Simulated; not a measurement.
# Ni2F12Pt2, a composed functional: a self-consistent calculation at fixed positions

Program: an electronic-structure code (development build), plane waves with its own PAW datasets. The cell is a slab in vacuum. It was generated, and needn't be a real material.

## Input

Lengths are in Å, energies in eV and positions fractional. Keys for the starting density, mixing and convergence are left out.

```yaml
crystal:
  lattice:
    - [4.774843, 0.0, 0.0]
    - [2.364712, -4.161988, 0.0]
    - [0.0, 0.0, 24.56415656]
  atoms:
    - { symbol: Ni, position: [0.402003, 0.345778, 0.38441397], spin: 2.0 }
    - { symbol: Ni, position: [0.065535, 0.036227, 0.57023298], spin: 2.0 }
    - { symbol: F, position: [0.03592, 0.663988, 0.4298422] }
    - { symbol: F, position: [0.654738, 0.408251, 0.61005244] }
    - { symbol: F, position: [0.63756, 0.424406, 0.43202557] }
    - { symbol: F, position: [0.352671, 0.101522, 0.60785028] }
    - { symbol: F, position: [0.410994, 0.011249, 0.43427512] }
    - { symbol: F, position: [0.04612, 0.730019, 0.61001077] }
    - { symbol: F, position: [0.687459, 0.073001, 0.34966151] }
    - { symbol: F, position: [0.342059, 0.798653, 0.52585312] }
    - { symbol: F, position: [0.049198, 0.346679, 0.34712187] }
    - { symbol: F, position: [0.736199, 0.981874, 0.5198031] }
    - { symbol: F, position: [0.312852, 0.709986, 0.34603264] }
    - { symbol: F, position: [0.024186, 0.378737, 0.52307325] }
    - { symbol: Pt, position: [0.697419, 0.713075, 0.47872607] }
    - { symbol: Pt, position: [0.361574, 0.400609, 0.65396736] }
kpoints:
  mp_grid: { grid: [4, 4, 1], shift: [0.5, 0.0, 0.0] }
magnetization:
  spin_polarized: true
scf:
  occupations: { method: fermi_dirac, width: 0.0961 }
hamiltonian:
  pseudopotentials: { kind: paw }
  xc:
    exchange: { pbe: { weight: 1.0, kappa: 1.257, mu: 0.1199 } }
    correlation: lda
efield:
  axis: 3
  dipole_correction: true
basis:
  ecutwfc: 420
```

## Result

- Free energy: -46253.3602 eV per cell, -2890.8350 eV per atom (its zero depends on the PAW datasets)
- Energy extrapolated to zero smearing: -46253.3151 eV per cell
- Valence electrons: 156
- k-points at the start of the run: 8
- Spin: collinear
- Total spin moment of the cell: about 0.0 μB

Electrons near each atom are the smooth valence density's integral over a sphere (radii in Å: Ni 1.38, F 0.96, Pt 1.40). The spheres may overlap, only waves up to 11 Å⁻¹ are summed, and the values aren't ionic charges. The spin moments are the program's own, from other spheres that don't overlap.

| Atom | Electrons | Spin moment, μB |
|---|---|---|
| Ni 1 | 19.33 | 0.00 |
| Ni 2 | 19.05 | 1.26 |
| F 3 | 6.73 | 0.02 |
| F 4 | 6.84 | -0.08 |
| F 5 | 6.82 | 0.01 |
| F 6 | 6.85 | -0.06 |
| F 7 | 6.84 | 0.01 |
| F 8 | 6.82 | -0.08 |
| F 9 | 6.74 | 0.00 |
| F 10 | 6.91 | 0.04 |
| F 11 | 6.53 | 0.00 |
| F 12 | 6.93 | 0.02 |
| F 13 | 6.54 | 0.00 |
| F 14 | 6.78 | 0.04 |
| Pt 15 | 18.50 | 0.04 |
| Pt 16 | 17.61 | -0.63 |

Long-wave Fourier components of the smooth valence density, as its integral over the cell times exp(-iG·r), in electrons:

| h k l | d, Å | Re | Im |
|---|---|---|---|
| 0 0 1 | 24.564 | -125 | -1.54 |
| 0 0 2 | 12.282 | 54.2 | 1.13 |
| 0 0 3 | 8.188 | 11.4 | 1.83 |
| 0 0 4 | 6.141 | -37.1 | -5.57 |
| 0 0 5 | 4.913 | 22.8 | 6.80 |
| 0 1 0 | 4.162 | -7.27 | -9.11 |
| 1 0 0 | 4.152 | -12.4 | -15.8 |
| 1 1 0 | 4.132 | 0.17 | 14.1 |
| 0 1 1 | 4.104 | 2.36 | 5.67 |
| 0 1 -1 | 4.104 | 0.32 | -2.12 |
| 0 0 6 | 4.094 | 4.61 | -3.54 |
| 1 0 1 | 4.093 | 13.3 | 14.5 |
| 1 0 -1 | 4.093 | 0.37 | 0.40 |
| 1 1 1 | 4.075 | 4.64 | 2.87 |

This state isn't known to be the ground state.
